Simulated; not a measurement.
# Y2Sn2Si2O10, r2SCAN: a self-consistent calculation at fixed positions

Program: an electronic-structure code (development build), plane waves with its own PAW datasets. The cell is a known structure type with other elements put in, then strained and with its atoms displaced. It was generated, and needn't be a real material.

## Input

Lengths are in Å, energies in eV and positions fractional. Keys for the starting density, mixing and convergence are left out.

```yaml
crystal:
  lattice:
    - [-7.249968, -0.177203, 0.228752]
    - [-1.546385, -4.606941, 3.139605]
    - [-1.326615, 4.652296, 3.300462]
  atoms:
    - { symbol: "Y", position: [0.716711, 0.814594, 0.170466] }
    - { symbol: "Y", position: [0.225946, 0.170879, 0.82548] }
    - { symbol: Sn, position: [0.505934, 0.527916, 0.472773] }
    - { symbol: Sn, position: [0.001987, 0.491, 0.476686] }
    - { symbol: Si, position: [0.226127, 0.820624, 0.190614] }
    - { symbol: Si, position: [0.739822, 0.208026, 0.830067] }
    - { symbol: O, position: [0.247603, 0.447283, 0.573929] }
    - { symbol: O, position: [0.759566, 0.608795, 0.414876] }
    - { symbol: O, position: [0.088249, 0.099788, 0.263202] }
    - { symbol: O, position: [0.428894, 0.728822, 0.885853] }
    - { symbol: O, position: [0.908906, 0.874173, 0.762888] }
    - { symbol: O, position: [0.599765, 0.23915, 0.103281] }
    - { symbol: O, position: [0.632749, 0.153604, 0.611965] }
    - { symbol: O, position: [0.899674, 0.383507, 0.824853] }
    - { symbol: O, position: [0.383385, 0.835054, 0.408856] }
    - { symbol: O, position: [0.108374, 0.573337, 0.143027] }
kpoints:
  mp_grid: { grid: [3, 4, 4], shift: [0.0, 0.0, 0.0] }
magnetization:
  spin_polarized: false
scf:
  occupations: { method: fermi_dirac }
  lower_state_search: "off"
hamiltonian:
  pseudopotentials: { kind: paw }
  xc: r2scan
basis:
  ecutwfc: 500
```

## Result

- Free energy: -26771.5735 eV per cell, -1673.2233 eV per atom (its zero depends on the PAW datasets)
- Energy extrapolated to zero smearing: -26771.5068 eV per cell
- Valence electrons: 118
- k-points at the start of the run: 26
- Spin: not polarised

Electrons near each atom are the smooth valence density's integral over a sphere (radii in Å: Y 1.40, Sn 1.40, Si 1.40, O 0.95). The spheres may overlap, only waves up to 11 Å⁻¹ are summed, and the values aren't ionic charges.

| Atom | Electrons |
|---|---|
| Y 1 | 8.75 |
| Y 2 | 8.67 |
| Sn 3 | 12.75 |
| Sn 4 | 12.88 |
| Si 5 | 5.57 |
| Si 6 | 6.04 |
| O 7 | 5.77 |
| O 8 | 5.95 |
| O 9 | 5.96 |
| O 10 | 5.67 |
| O 11 | 5.73 |
| O 12 | 5.86 |
| O 13 | 5.79 |
| O 14 | 5.79 |
| O 15 | 5.85 |
| O 16 | 5.75 |

Long-wave Fourier components of the smooth valence density, as its integral over the cell times exp(-iG·r), in electrons:

| h k l | d, Å | Re | Im |
|---|---|---|---|
| 1 0 0 | 6.519 | 0.95 | 1.44 |
| 0 0 1 | 5.324 | -16.7 | -2.28 |
| 0 1 0 | 5.142 | -18.1 | 2.84 |
| 1 1 0 | 5.112 | -7.41 | -4.65 |
| 1 0 1 | 5.022 | 5.41 | 2.89 |
| 0 1 -1 | 4.623 | 8.09 | -5.69 |
| 1 1 -1 | 3.881 | 4.32 | 0.29 |
| 1 -1 1 | 3.671 | -3.50 | -2.29 |
| 1 0 -1 | 3.581 | 1.08 | -0.94 |
| 1 1 1 | 3.520 | -1.75 | 4.05 |
| 1 -1 0 | 3.442 | -1.49 | 6.10 |
| 2 1 0 | 3.415 | -30.6 | -0.48 |
| 2 0 1 | 3.314 | -26.3 | -4.64 |
| 2 0 0 | 3.260 | 5.85 | -5.81 |

This state isn't known to be the ground state.
